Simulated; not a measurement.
# As2Cs2H4O8, a composed functional: a self-consistent calculation at fixed positions

Program: an electronic-structure code (development build), plane waves with its own PAW datasets. The cell is strained, with displaced atoms. It was generated, and needn't be a real material.

## Input

Lengths are in Å, energies in eV and positions fractional. Keys for the starting density, mixing and convergence are left out.

```yaml
crystal:
  lattice:
    - [0.028975, 5.52851, 3.837788]
    - [-0.030629, -5.584499, 3.916777]
    - [5.631681, 0.058905, -3.878493]
  atoms:
    - { symbol: As, position: [0.016936, 0.016062, 0.024136] }
    - { symbol: As, position: [0.737572, 0.251274, 0.497831] }
    - { symbol: Cs, position: [0.489518, 0.494824, 0.016948] }
    - { symbol: Cs, position: [0.236837, 0.737026, 0.476227] }
    - { symbol: H, position: [0.002943, 0.649292, 0.917188] }
    - { symbol: H, position: [0.724131, 0.10129, 0.101371] }
    - { symbol: H, position: [0.850526, 0.975912, 0.591419] }
    - { symbol: H, position: [0.394723, 0.264792, 0.428464] }
    - { symbol: O, position: [0.221864, 0.264329, 0.227816] }
    - { symbol: O, position: [0.042555, 0.971251, 0.767637] }
    - { symbol: O, position: [0.734475, 0.292287, 0.271129] }
    - { symbol: O, position: [0.039877, 0.460591, 0.74348] }
    - { symbol: O, position: [0.034608, 0.777997, 0.051427] }
    - { symbol: O, position: [0.738274, 0.952472, 0.936532] }
    - { symbol: O, position: [0.708113, 0.977556, 0.42782] }
    - { symbol: O, position: [0.529729, 0.261099, 0.567095] }
kpoints:
  mp_grid: { grid: [3, 3, 3], shift: [0.0, 0.0, 0.5] }
magnetization:
  spin_polarized: false
scf:
  occupations: { method: fermi_dirac }
  lower_state_search: "off"
hamiltonian:
  pseudopotentials: { kind: paw }
  xc:
    exchange: { pbe: { weight: 1.0, kappa: 1.234, mu: 0.257 } }
    correlation: { pbe: { weight: 1.0, beta: 0.03 } }
basis:
  ecutwfc: 420
```

## Result

- Free energy: -25918.3083 eV per cell, -1619.8943 eV per atom (its zero depends on the PAW datasets)
- Energy extrapolated to zero smearing: -25918.3083 eV per cell
- Valence electrons: 100
- k-points at the start of the run: 14
- Spin: not polarised

Electrons near each atom are the smooth valence density's integral over a sphere (radii in Å: As 1.40, Cs 1.40, H 0.66, O 0.95). The spheres may overlap, only waves up to 11 Å⁻¹ are summed, and the values aren't ionic charges.

| Atom | Electrons |
|---|---|
| As 1 | 17.51 |
| As 2 | 16.85 |
| Cs 3 | 6.73 |
| Cs 4 | 6.72 |
| H 5 | 1.18 |
| H 6 | 0.62 |
| H 7 | 0.63 |
| H 8 | 0.80 |
| O 9 | 6.02 |
| O 10 | 5.74 |
| O 11 | 5.82 |
| O 12 | 5.68 |
| O 13 | 6.01 |
| O 14 | 5.88 |
| O 15 | 5.85 |
| O 16 | 5.96 |

Long-wave Fourier components of the smooth valence density, as its integral over the cell times exp(-iG·r), in electrons:

| h k l | d, Å | Re | Im |
|---|---|---|---|
| 0 0 1 | 5.631 | 0.65 | -3.25 |
| 0 1 -1 | 5.581 | 15.8 | 17.2 |
| 1 -1 0 | 5.556 | 0.04 | -1.38 |
| 0 1 0 | 5.550 | 16.2 | -17.4 |
| 1 0 0 | 5.523 | 16.0 | 13.5 |
| 1 0 -1 | 5.495 | 17.8 | -17.9 |
| 1 -1 1 | 3.976 | 34.5 | 0.12 |
| 1 -1 -1 | 3.933 | 34.1 | 1.51 |
| 1 1 -1 | 3.877 | 1.22 | -0.30 |
| 0 1 -2 | 3.247 | 18.1 | -1.16 |
| 1 0 1 | 3.235 | 18.8 | -5.16 |
| 1 -2 1 | 3.229 | 4.46 | 17.3 |
| 0 1 1 | 3.229 | 2.27 | 15.5 |
| 1 0 -2 | 3.219 | 3.80 | 16.5 |

This state isn't known to be the ground state.
